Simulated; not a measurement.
# Rh2P2O7, LDA: a self-consistent calculation at fixed positions

Program: an electronic-structure code (development build), plane waves with its own PAW datasets. The cell is a known structure type with other elements put in, then strained and with its atoms displaced. It was generated, and needn't be a real material.

## Input

Lengths are in Å, energies in eV and positions fractional. Keys for the starting density, mixing and convergence are left out.

```yaml
crystal:
  lattice:
    - [-4.57945, 0.006517, -0.05299]
    - [-0.688447, -4.406672, 3.292419]
    - [-0.700729, 4.35315, 3.219257]
  atoms:
    - { symbol: Rh, position: [0.491229, 0.314137, 0.692009] }
    - { symbol: Rh, position: [0.499389, 0.699508, 0.301217] }
    - { symbol: P, position: [0.109291, 0.201616, 0.20627] }
    - { symbol: P, position: [0.912516, 0.783634, 0.789967] }
    - { symbol: O, position: [0.792316, 0.354977, 0.360842] }
    - { symbol: O, position: [0.218546, 0.626369, 0.620757] }
    - { symbol: O, position: [0.269168, 0.077109, 0.379751] }
    - { symbol: O, position: [0.732775, 0.631278, 0.91755] }
    - { symbol: O, position: [0.733383, 0.929559, 0.631707] }
    - { symbol: O, position: [0.258409, 0.380388, 0.069307] }
    - { symbol: O, position: [0.987191, 0.988507, 0.997419] }
kpoints:
  mp_grid: { grid: [4, 4, 4], shift: [0.5, 0.5, 0.0] }
magnetization:
  spin_polarized: false
scf:
  occupations: { method: fermi_dirac, width: 0.0128 }
  lower_state_search: "off"
hamiltonian:
  pseudopotentials: { kind: paw }
  xc: lda
basis:
  ecutwfc: 420
```

## Result

- Free energy: -17891.6657 eV per cell, -1626.5151 eV per atom (its zero depends on the PAW datasets)
- Energy extrapolated to zero smearing: -17891.6639 eV per cell
- Valence electrons: 86
- k-points at the start of the run: 32
- Spin: not polarised

Electrons near each atom are the smooth valence density's integral over a sphere (radii in Å: Rh 1.40, P 1.39, O 0.95). The spheres may overlap, only waves up to 11 Å⁻¹ are summed, and the values aren't ionic charges.

| Atom | Electrons |
|---|---|
| Rh 1 | 15.96 |
| Rh 2 | 15.91 |
| P 3 | 8.97 |
| P 4 | 9.86 |
| O 5 | 5.76 |
| O 6 | 5.78 |
| O 7 | 5.84 |
| O 8 | 5.89 |
| O 9 | 5.78 |
| O 10 | 5.79 |
| O 11 | 6.11 |

Long-wave Fourier components of the smooth valence density, as its integral over the cell times exp(-iG·r), in electrons:

| h k l | d, Å | Re | Im |
|---|---|---|---|
| 0 1 0 | 5.276 | -8.12 | 0.59 |
| 0 0 1 | 5.192 | -7.95 | 0.16 |
| 1 0 0 | 4.490 | -16.7 | -0.68 |
| 0 1 -1 | 4.379 | -5.61 | 1.96 |
| 1 1 0 | 3.717 | 5.26 | 1.05 |
| 1 0 1 | 3.703 | 6.19 | 1.06 |
| 0 1 1 | 3.263 | 5.55 | 0.14 |
| 1 -1 0 | 3.183 | 17.6 | 1.63 |
| 1 0 -1 | 3.155 | 16.8 | 1.04 |
| 1 -1 1 | 3.145 | 26.5 | 2.44 |
| 1 1 -1 | 3.125 | 26.4 | 0.41 |
| 1 1 1 | 2.929 | -31.7 | -0.05 |
| 0 2 -1 | 2.682 | 13.7 | -1.11 |
| 0 1 -2 | 2.649 | 13.0 | -1.28 |

This state isn't known to be the ground state.
